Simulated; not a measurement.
# Ho2Cs2SSe5Ag2, LDA +U: a self-consistent calculation at fixed positions

Program: an electronic-structure code (development build), plane waves with its own PAW datasets. The cell is a crystal's, with a point defect. It was generated, and needn't be a real material.

## Input

Lengths are in Å, energies in eV and positions fractional. Keys for the starting density, mixing and convergence are left out.

```yaml
crystal:
  lattice:
    - [4.189693, 0.010636, 0.118952]
    - [2.074471, -8.034516, 0.179804]
    - [-0.314057, 0.165835, -11.149608]
  atoms:
    - { symbol: Ho, position: [0.987162, 0.985169, 0.002643] }
    - { symbol: Ho, position: [0.006423, 0.002063, 0.487329] }
    - { symbol: Cs, position: [0.764534, 0.519482, 0.753592] }
    - { symbol: Cs, position: [0.200355, 0.488702, 0.252413] }
    - { symbol: S, position: [0.394443, 0.253422, 0.938285] }
    - { symbol: Se, position: [0.582184, 0.7503, 0.444456] }
    - { symbol: Se, position: [0.61956, 0.77604, 0.080993] }
    - { symbol: Se, position: [0.347922, 0.230622, 0.561802] }
    - { symbol: Se, position: [0.095742, 0.85003, 0.737677] }
    - { symbol: Se, position: [0.946195, 0.1208, 0.232114] }
    - { symbol: Ag, position: [0.483279, 0.072022, 0.748454] }
    - { symbol: Ag, position: [0.508348, 0.946864, 0.252784] }
kpoints:
  mp_grid: { grid: [5, 3, 2], shift: [0.0, 0.5, 0.0] }
magnetization:
  spin_polarized: false
scf:
  occupations: { method: fermi_dirac }
hamiltonian:
  pseudopotentials: { kind: paw }
  xc: lda
  hubbard:
    projectors: all-electron-ortho-atomic
    sites: [{ species: Ho, l: f, u_eff: 2.92 }]
basis:
  ecutwfc: 420
```

## Result

- Free energy: -75913.8806 eV per cell, -6326.1567 eV per atom (its zero depends on the PAW datasets)
- Energy extrapolated to zero smearing: -75913.6698 eV per cell
- Valence electrons: 184
- k-points at the start of the run: 16
- Spin: not polarised

Electrons near each atom are the smooth valence density's integral over a sphere (radii in Å: Ho 1.40, Cs 1.40, S 1.32, Se 1.40, Ag 1.40). The spheres may overlap, only waves up to 11 Å⁻¹ are summed, and the values aren't ionic charges.

| Atom | Electrons |
|---|---|
| Ho 1 | 18.87 |
| Ho 2 | 18.88 |
| Cs 3 | 6.66 |
| Cs 4 | 6.67 |
| S 5 | 5.10 |
| Se 6 | 14.93 |
| Se 7 | 15.14 |
| Se 8 | 15.03 |
| Se 9 | 14.91 |
| Se 10 | 15.10 |
| Ag 11 | 18.06 |
| Ag 12 | 18.28 |

Eigenvalues of the Hubbard occupation matrices (for one spin):

- Ho 1 4f: 0.07 0.23 0.99 1.00 1.00 1.00 1.00
- Ho 2 4f: 0.08 0.22 0.99 1.00 1.00 1.00 1.00

Long-wave Fourier components of the smooth valence density, as its integral over the cell times exp(-iG·r), in electrons:

| h k l | d, Å | Re | Im |
|---|---|---|---|
| 0 0 1 | 11.132 | -9.97 | -6.68 |
| 0 1 0 | 8.037 | 80.5 | 11.4 |
| 0 1 -1 | 6.611 | -9.31 | 12.5 |
| 0 1 1 | 6.425 | 9.89 | 2.41 |
| 0 0 2 | 5.566 | -6.01 | -11.9 |
| 0 1 -2 | 4.642 | 4.50 | 10.2 |
| 0 1 2 | 4.513 | -4.31 | 1.23 |
| 1 0 0 | 4.056 | -4.36 | -0.73 |
| 1 1 0 | 4.043 | -5.85 | -8.11 |
| 0 2 0 | 4.019 | 17.2 | 0.22 |
| 1 1 -1 | 3.879 | 26.5 | 1.46 |
| 1 0 -1 | 3.870 | -8.59 | 11.7 |
| 0 2 -1 | 3.817 | 8.13 | 11.7 |
| 1 0 1 | 3.754 | 22.8 | 12.5 |

This state isn't known to be the ground state.
